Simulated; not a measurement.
# C2Ca6Cu6O, r2SCAN: a self-consistent calculation at fixed positions

Program: an electronic-structure code (development build), plane waves with its own PAW datasets. The cell is a known structure type with other elements put in, at an estimated volume. It was generated, and needn't be a real material.

## Input

Lengths are in Å, energies in eV and positions fractional. Keys for the starting density, mixing and convergence are left out.

```yaml
crystal:
  lattice:
    - [4.618483, 2.666484, 3.183263]
    - [-4.618483, 2.666484, 3.183263]
    - [0.0, -5.332958, 3.183263]
  atoms:
    - { symbol: C, position: [0.37701, 0.37701, 0.37701] }
    - { symbol: C, position: [0.62299, 0.62299, 0.62299] }
    - { symbol: Ca, position: [0.2045, 0.35709, 0.89291] }
    - { symbol: Ca, position: [0.89291, 0.2045, 0.35709] }
    - { symbol: Ca, position: [0.35709, 0.89291, 0.2045] }
    - { symbol: Ca, position: [0.7955, 0.64291, 0.10709] }
    - { symbol: Ca, position: [0.10709, 0.7955, 0.64291] }
    - { symbol: Ca, position: [0.64291, 0.10709, 0.7955] }
    - { symbol: Cu, position: [0.5355, 0.2818, 0.1568] }
    - { symbol: Cu, position: [0.1568, 0.5355, 0.2818] }
    - { symbol: Cu, position: [0.2818, 0.1568, 0.5355] }
    - { symbol: Cu, position: [0.4645, 0.7182, 0.8432] }
    - { symbol: Cu, position: [0.8432, 0.4645, 0.7182] }
    - { symbol: Cu, position: [0.7182, 0.8432, 0.4645] }
    - { symbol: O, position: [0.0, 0.0, 0.0] }
kpoints:
  mp_grid: { grid: [3, 3, 3], shift: [0.5, 0.5, 0.5] }
magnetization:
  spin_polarized: false
scf:
  occupations: { method: cold, width: 0.199 }
  lower_state_search: "off"
hamiltonian:
  pseudopotentials: { kind: paw }
  xc: r2scan
basis:
  ecutwfc: 500
```

## Result

- Free energy: -51779.3659 eV per cell, -3451.9577 eV per atom (its zero depends on the PAW datasets)
- Energy extrapolated to zero smearing: -51779.3752 eV per cell
- Valence electrons: 188
- k-points at the start of the run: 6
- Spin: not polarised

Electrons near each atom are the smooth valence density's integral over a sphere (radii in Å: C 1.06, Ca 1.40, Cu 1.40, O 0.95). The spheres may overlap, only waves up to 11 Å⁻¹ are summed, and the values aren't ionic charges.

| Atom | Electrons |
|---|---|
| C 1 | 3.79 |
| C 2 | 3.79 |
| Ca 3 | 8.77 |
| Ca 4 | 8.77 |
| Ca 5 | 8.77 |
| Ca 6 | 8.77 |
| Ca 7 | 8.77 |
| Ca 8 | 8.77 |
| Cu 9 | 19.08 |
| Cu 10 | 19.08 |
| Cu 11 | 19.08 |
| Cu 12 | 19.08 |
| Cu 13 | 19.08 |
| Cu 14 | 19.08 |
| O 15 | 5.56 |

Long-wave Fourier components of the smooth valence density, as its integral over the cell times exp(-iG·r), in electrons:

| h k l | d, Å | Re | Im |
|---|---|---|---|
| 0 0 1 | 6.132 | -13.8 | 0.00 |
| 0 1 0 | 6.132 | -13.8 | 0.00 |
| 1 0 0 | 6.132 | -13.8 | 0.00 |
| 1 -1 0 | 4.619 | -1.27 | 0.00 |
| 0 1 -1 | 4.619 | -1.27 | 0.00 |
| 1 0 -1 | 4.619 | -1.27 | 0.00 |
| 0 1 1 | 4.100 | -24.5 | 0.00 |
| 1 0 1 | 4.100 | -24.5 | 0.00 |
| 1 1 0 | 4.100 | -24.5 | 0.00 |
| 1 -1 1 | 3.689 | -11.4 | 0.00 |
| 1 -1 -1 | 3.689 | -11.4 | 0.00 |
| 1 1 -1 | 3.689 | -11.4 | 0.00 |
| 1 1 1 | 3.183 | 63.3 | 0.00 |
| 0 0 2 | 3.066 | -16.7 | 0.00 |

This state isn't known to be the ground state.
